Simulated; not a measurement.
# Na8F7O, r2SCAN: a self-consistent calculation at fixed positions

Program: an electronic-structure code (development build), plane waves with its own PAW datasets. The cell is a crystal's, with a point defect. It was generated, and needn't be a real material.

## Input

Lengths are in Å, energies in eV and positions fractional. Keys for the starting density, mixing and convergence are left out.

```yaml
crystal:
  lattice:
    - [0.0, 4.59293621, 4.59293621]
    - [4.59293621, 0.0, 4.59293621]
    - [4.59293621, 4.59293621, 0.0]
  atoms:
    - { symbol: Na, position: [0.0, 0.0, 0.0] }
    - { symbol: Na, position: [0.999024994, 0.999024994, 0.500975006] }
    - { symbol: Na, position: [0.999024994, 0.500975006, 0.999024994] }
    - { symbol: Na, position: [0.999024994, 0.500975006, 0.500975006] }
    - { symbol: Na, position: [0.500975006, 0.999024994, 0.999024994] }
    - { symbol: Na, position: [0.500975006, 0.999024994, 0.500975006] }
    - { symbol: Na, position: [0.500975006, 0.500975006, 0.999024994] }
    - { symbol: Na, position: [0.5, 0.5, 0.5] }
    - { symbol: F, position: [0.25, 0.25, 0.25] }
    - { symbol: F, position: [0.25, 0.25, 0.75] }
    - { symbol: F, position: [0.25, 0.75, 0.25] }
    - { symbol: F, position: [0.25, 0.75, 0.75] }
    - { symbol: F, position: [0.75, 0.25, 0.25] }
    - { symbol: F, position: [0.75, 0.25, 0.75] }
    - { symbol: F, position: [0.75, 0.75, 0.25] }
    - { symbol: O, position: [0.75, 0.75, 0.75], spin: 1.0 }
kpoints:
  mp_grid: { grid: [4, 4, 4], shift: [0.0, 0.0, 0.0] }
magnetization:
  spin_polarized: true
scf:
  occupations: { method: fermi_dirac }
hamiltonian:
  pseudopotentials: { kind: paw }
  xc: r2scan
basis:
  ecutwfc: 500
```

## Result

- Free energy: -18165.6680 eV per cell, -1135.3543 eV per atom (its zero depends on the PAW datasets)
- Energy extrapolated to zero smearing: -18165.6679 eV per cell
- Valence electrons: 127
- k-points at the start of the run: 36 (the crystal's symmetry wasn't imposed)
- Spin: collinear
- Total spin moment of the cell: about 1.0 μB

Electrons near each atom are the smooth valence density's integral over a sphere (radii in Å: Na 1.40, F 0.96, O 0.95). The spheres may overlap, only waves up to 11 Å⁻¹ are summed, and the values aren't ionic charges. The spin moments are the program's own, from other spheres that don't overlap.

| Atom | Electrons | Spin moment, μB |
|---|---|---|
| Na 1 | 8.47 | 0.00 |
| Na 2 | 8.51 | 0.00 |
| Na 3 | 8.47 | 0.01 |
| Na 4 | 8.51 | 0.00 |
| Na 5 | 8.51 | 0.00 |
| Na 6 | 8.47 | 0.01 |
| Na 7 | 8.51 | 0.00 |
| Na 8 | 8.47 | 0.00 |
| F 9 | 6.75 | 0.00 |
| F 10 | 6.75 | 0.01 |
| F 11 | 6.75 | 0.00 |
| F 12 | 6.75 | 0.01 |
| F 13 | 6.75 | 0.01 |
| F 14 | 6.75 | 0.00 |
| F 15 | 6.75 | 0.01 |
| O 16 | 5.46 | 0.85 |

Long-wave Fourier components of the smooth valence density, as its integral over the cell times exp(-iG·r), in electrons:

| h k l | d, Å | Re | Im |
|---|---|---|---|
| 0 0 1 | 5.303 | 0.00 | -0.78 |
| 0 1 0 | 5.303 | 0.00 | -0.78 |
| 1 0 0 | 5.303 | 0.00 | -0.78 |
| 1 1 1 | 5.303 | 0.00 | 0.78 |
| 0 1 1 | 4.593 | 1.14 | 0.00 |
| 1 0 1 | 4.593 | 0.94 | 0.00 |
| 1 1 0 | 4.593 | 1.14 | 0.00 |
| 0 1 -1 | 3.248 | -1.05 | 0.00 |
| 1 0 -1 | 3.248 | -1.20 | 0.00 |
| 1 1 2 | 3.248 | -1.06 | 0.00 |
| 1 -1 0 | 3.248 | -1.05 | 0.00 |
| 1 2 1 | 3.248 | -1.20 | 0.00 |
| 2 1 1 | 3.248 | -1.06 | 0.00 |
| 0 1 2 | 2.770 | 0.00 | 1.28 |

This state isn't known to be the ground state.
